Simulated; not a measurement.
# Li2Cu4O8, PBE +U: a self-consistent calculation at fixed positions

Program: an electronic-structure code (development build), plane waves with its own PAW datasets. The cell is a known structure type with other elements put in, at an estimated volume. It was generated, and needn't be a real material.

## Input

Lengths are in Å, energies in eV and positions fractional. Keys for the starting density, mixing and convergence are left out.

```yaml
crystal:
  lattice:
    - [0.0, 4.08096881, 4.08096881]
    - [4.08096881, 0.0, 4.08096881]
    - [4.08096881, 4.08096881, 0.0]
  atoms:
    - { symbol: Li, position: [0.125, 0.125, 0.125] }
    - { symbol: Li, position: [0.875, 0.875, 0.875] }
    - { symbol: Cu, position: [0.5, 0.5, 0.5] }
    - { symbol: Cu, position: [0.0, 0.5, 0.5] }
    - { symbol: Cu, position: [0.5, 0.5, 0.0] }
    - { symbol: Cu, position: [0.5, 0.0, 0.5] }
    - { symbol: O, position: [0.261, 0.261, 0.261] }
    - { symbol: O, position: [0.283, 0.739, 0.739] }
    - { symbol: O, position: [0.261, 0.261, 0.717] }
    - { symbol: O, position: [0.739, 0.283, 0.739] }
    - { symbol: O, position: [0.717, 0.261, 0.261] }
    - { symbol: O, position: [0.739, 0.739, 0.739] }
    - { symbol: O, position: [0.261, 0.717, 0.261] }
    - { symbol: O, position: [0.739, 0.739, 0.283] }
kpoints:
  mp_grid: { grid: [4, 4, 4], shift: [0.0, 0.0, 0.0] }
magnetization:
  spin_polarized: true
scf:
  occupations: { method: fermi_dirac }
hamiltonian:
  pseudopotentials: { kind: paw }
  xc: pbe
  hubbard:
    projectors: all-electron-ortho-atomic
    sites: [{ species: Cu, l: d, u_eff: 5.99 }]
basis:
  ecutwfc: 420
```

## Result

- Free energy: -31431.9738 eV per cell, -2245.1410 eV per atom (its zero depends on the PAW datasets)
- Energy extrapolated to zero smearing: -31431.8762 eV per cell
- Valence electrons: 130
- k-points at the start of the run: 8
- Spin: collinear
- Total spin moment of the cell: about 6.0 μB

Electrons near each atom are the smooth valence density's integral over a sphere (radii in Å: Li 1.40, Cu 1.40, O 0.95). The spheres may overlap, only waves up to 11 Å⁻¹ are summed, and the values aren't ionic charges. The spin moments are the program's own, from other spheres that don't overlap.

| Atom | Electrons | Spin moment, μB |
|---|---|---|
| Li 1 | 3.83 | 0.01 |
| Li 2 | 3.83 | 0.01 |
| Cu 3 | 19.60 | 0.71 |
| Cu 4 | 19.60 | 0.71 |
| Cu 5 | 19.60 | 0.71 |
| Cu 6 | 19.60 | 0.71 |
| O 7 | 5.58 | 0.35 |
| O 8 | 5.58 | 0.35 |
| O 9 | 5.58 | 0.35 |
| O 10 | 5.58 | 0.35 |
| O 11 | 5.58 | 0.35 |
| O 12 | 5.58 | 0.35 |
| O 13 | 5.58 | 0.35 |
| O 14 | 5.58 | 0.35 |

Long-wave Fourier components of the smooth valence density, as its integral over the cell times exp(-iG·r), in electrons:

| h k l | d, Å | Re | Im |
|---|---|---|---|
| 0 0 1 | 4.712 | -34.4 | 0.00 |
| 0 1 0 | 4.712 | -34.4 | 0.00 |
| 1 0 0 | 4.712 | -34.4 | 0.00 |
| 1 1 1 | 4.712 | 34.4 | 0.00 |
| 0 1 -1 | 2.886 | 4.39 | 0.00 |
| 1 0 -1 | 2.886 | 4.39 | 0.00 |
| 1 1 2 | 2.886 | -4.39 | 0.00 |
| 1 2 1 | 2.886 | -4.39 | 0.00 |
| 1 -1 0 | 2.886 | 4.39 | 0.00 |
| 2 1 1 | 2.886 | -4.39 | 0.00 |
| 0 1 2 | 2.461 | -27.4 | 0.00 |
| 0 2 1 | 2.461 | -27.4 | 0.00 |
| 1 0 2 | 2.461 | -27.4 | 0.00 |
| 1 2 2 | 2.461 | -27.4 | 0.00 |

This state isn't known to be the ground state.
